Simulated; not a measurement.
# Ge2Ag2La2, LDA: a self-consistent calculation at fixed positions

Program: an electronic-structure code (development build), plane waves with its own PAW datasets. The cell is a known structure type with other elements put in, at an estimated volume, with no exact symmetry. It was generated, and needn't be a real material.

## Input

Lengths are in Å, energies in eV and positions fractional. Keys for the starting density, mixing and convergence are left out.

```yaml
crystal:
  lattice:
    - [2.28069723, 3.96085463, 0.00044442]
    - [-2.27598814, 3.95813592, 0.00182786]
    - [-0.00239567, 0.00227328, 7.926]
  atoms:
    - { symbol: Ge, position: [0.34108, 0.371945, 0.462892] }
    - { symbol: Ge, position: [0.68031, 0.627638, 0.93041] }
    - { symbol: Ag, position: [0.343856, 0.337552, 0.988518] }
    - { symbol: Ag, position: [0.708124, 0.650476, 0.522866] }
    - { symbol: La, position: [0.986373, 0.998262, 0.234317] }
    - { symbol: La, position: [0.924673, 0.996799, 0.751512] }
kpoints:
  mp_grid: { grid: [5, 5, 3], shift: [0.0, 0.0, 0.0] }
magnetization:
  spin_polarized: false
scf:
  occupations: { method: gaussian, width: 0.0876 }
  lower_state_search: "off"
hamiltonian:
  pseudopotentials: { kind: paw }
  xc: lda
basis:
  ecutwfc: 420
```

## Result

- Free energy: -35503.1511 eV per cell, -5917.1919 eV per atom (its zero depends on the PAW datasets)
- Energy extrapolated to zero smearing: -35503.1498 eV per cell
- Valence electrons: 88
- k-points at the start of the run: 38
- Spin: not polarised

Electrons near each atom are the smooth valence density's integral over a sphere (radii in Å: Ge 1.40, Ag 1.40, La 1.40). The spheres may overlap, only waves up to 11 Å⁻¹ are summed, and the values aren't ionic charges.

| Atom | Electrons |
|---|---|
| Ge 1 | 12.97 |
| Ge 2 | 13.07 |
| Ag 3 | 18.24 |
| Ag 4 | 18.22 |
| La 5 | 8.15 |
| La 6 | 8.29 |

Long-wave Fourier components of the smooth valence density, as the integral over the cell of the density times exp(-iG·r), in electrons:

| h k l | d, Å | Re | Im |
|---|---|---|---|
| 0 0 1 | 7.926 | 0.23 | 6.45 |
| 0 0 2 | 3.963 | 34.4 | 10.5 |
| 1 1 0 | 3.959 | -11.1 | 5.83 |
| 1 0 0 | 3.951 | -11.9 | 5.95 |
| 0 1 0 | 3.947 | -20.2 | -0.47 |
| 1 1 1 | 3.543 | 7.78 | 1.24 |
| 1 1 -1 | 3.541 | -2.93 | 7.81 |
| 1 0 -1 | 3.537 | 7.09 | -5.46 |
| 1 0 1 | 3.536 | -11.3 | -9.67 |
| 0 1 1 | 3.535 | -4.02 | -11.9 |
| 0 1 -1 | 3.532 | 7.69 | -5.78 |
| 1 1 2 | 2.802 | -24.3 | -0.35 |
| 1 1 -2 | 2.800 | -21.1 | 5.10 |
| 1 0 -2 | 2.799 | -24.8 | 3.80 |

This state isn't known to be the ground state.
